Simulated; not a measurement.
# Mg6Ge4, a composed functional: a self-consistent calculation at fixed positions

Program: an electronic-structure code (development build), plane waves with its own PAW datasets. The cell is a slab in vacuum. It was generated, and needn't be a real material.

## Input

Lengths are in Å, energies in eV and positions fractional. Keys for the starting density, mixing and convergence are left out.

```yaml
crystal:
  lattice:
    - [8.336031, 0.0, 0.0]
    - [-0.033835, -5.926697, 0.0]
    - [0.0, 0.0, 14.612345]
  atoms:
    - { symbol: Mg, position: [0.339866, 0.503839, 0.218295] }
    - { symbol: Mg, position: [0.346298, 0.931723, 0.2136] }
    - { symbol: Mg, position: [0.883548, 0.4592, 0.211083] }
    - { symbol: Mg, position: [0.07309, 0.478833, 0.076185] }
    - { symbol: Mg, position: [0.867148, 0.981578, 0.216157] }
    - { symbol: Mg, position: [0.598709, 0.000424, 0.068028] }
    - { symbol: Ge, position: [0.344337, 0.21923, 0.05674] }
    - { symbol: Ge, position: [0.65917, 0.701645, 0.216887] }
    - { symbol: Ge, position: [0.875902, 0.225681, 0.09551] }
    - { symbol: Ge, position: [0.103313, 0.760724, 0.227591] }
kpoints:
  mp_grid: { grid: [2, 3, 1], shift: [0.0, 0.5, 0.0] }
magnetization:
  spin_polarized: false
scf:
  occupations: { method: cold, width: 0.0142 }
  lower_state_search: "off"
hamiltonian:
  pseudopotentials: { kind: paw }
  xc: { exchange: { b88: 0.71, slater: 0.29 }, correlation: pbe }
basis:
  ecutwfc: 420
```

## Result

- Free energy: -28559.0238 eV per cell, -2855.9024 eV per atom (its zero depends on the PAW datasets)
- Energy extrapolated to zero smearing: -28559.0231 eV per cell
- Valence electrons: 116
- k-points at the start of the run: 4
- Spin: not polarised

Electrons near each atom are the smooth valence density's integral over a sphere (radii in Å: Mg 1.40, Ge 1.40). The spheres may overlap, only waves up to 11 Å⁻¹ are summed, and the values aren't ionic charges.

| Atom | Electrons |
|---|---|
| Mg 1 | 8.96 |
| Mg 2 | 9.09 |
| Mg 3 | 9.49 |
| Mg 4 | 9.14 |
| Mg 5 | 9.36 |
| Mg 6 | 8.91 |
| Ge 7 | 12.70 |
| Ge 8 | 12.93 |
| Ge 9 | 13.21 |
| Ge 10 | 13.18 |

Long-wave Fourier components of the smooth valence density, as its integral over the cell times exp(-iG·r), in electrons:

| h k l | d, Å | Re | Im |
|---|---|---|---|
| 0 0 1 | 14.612 | 55.2 | -86.3 |
| 1 0 0 | 8.336 | 9.15 | 0.35 |
| 0 0 2 | 7.306 | -31.9 | -60.0 |
| 1 0 1 | 7.241 | 4.50 | -10.1 |
| 1 0 -1 | 7.241 | -0.21 | 9.09 |
| 0 1 0 | 5.927 | 0.88 | 1.28 |
| 1 0 2 | 5.494 | -4.27 | -9.91 |
| 1 0 -2 | 5.494 | -11.5 | 2.64 |
| 0 1 1 | 5.492 | 18.1 | -16.2 |
| 0 1 -1 | 5.492 | -11.6 | -19.9 |
| 0 0 3 | 4.871 | -26.8 | 8.52 |
| 1 -1 0 | 4.843 | -11.4 | 8.40 |
| 1 1 0 | 4.817 | -12.3 | 3.30 |
| 0 1 2 | 4.603 | -4.56 | -38.9 |

This state isn't known to be the ground state.
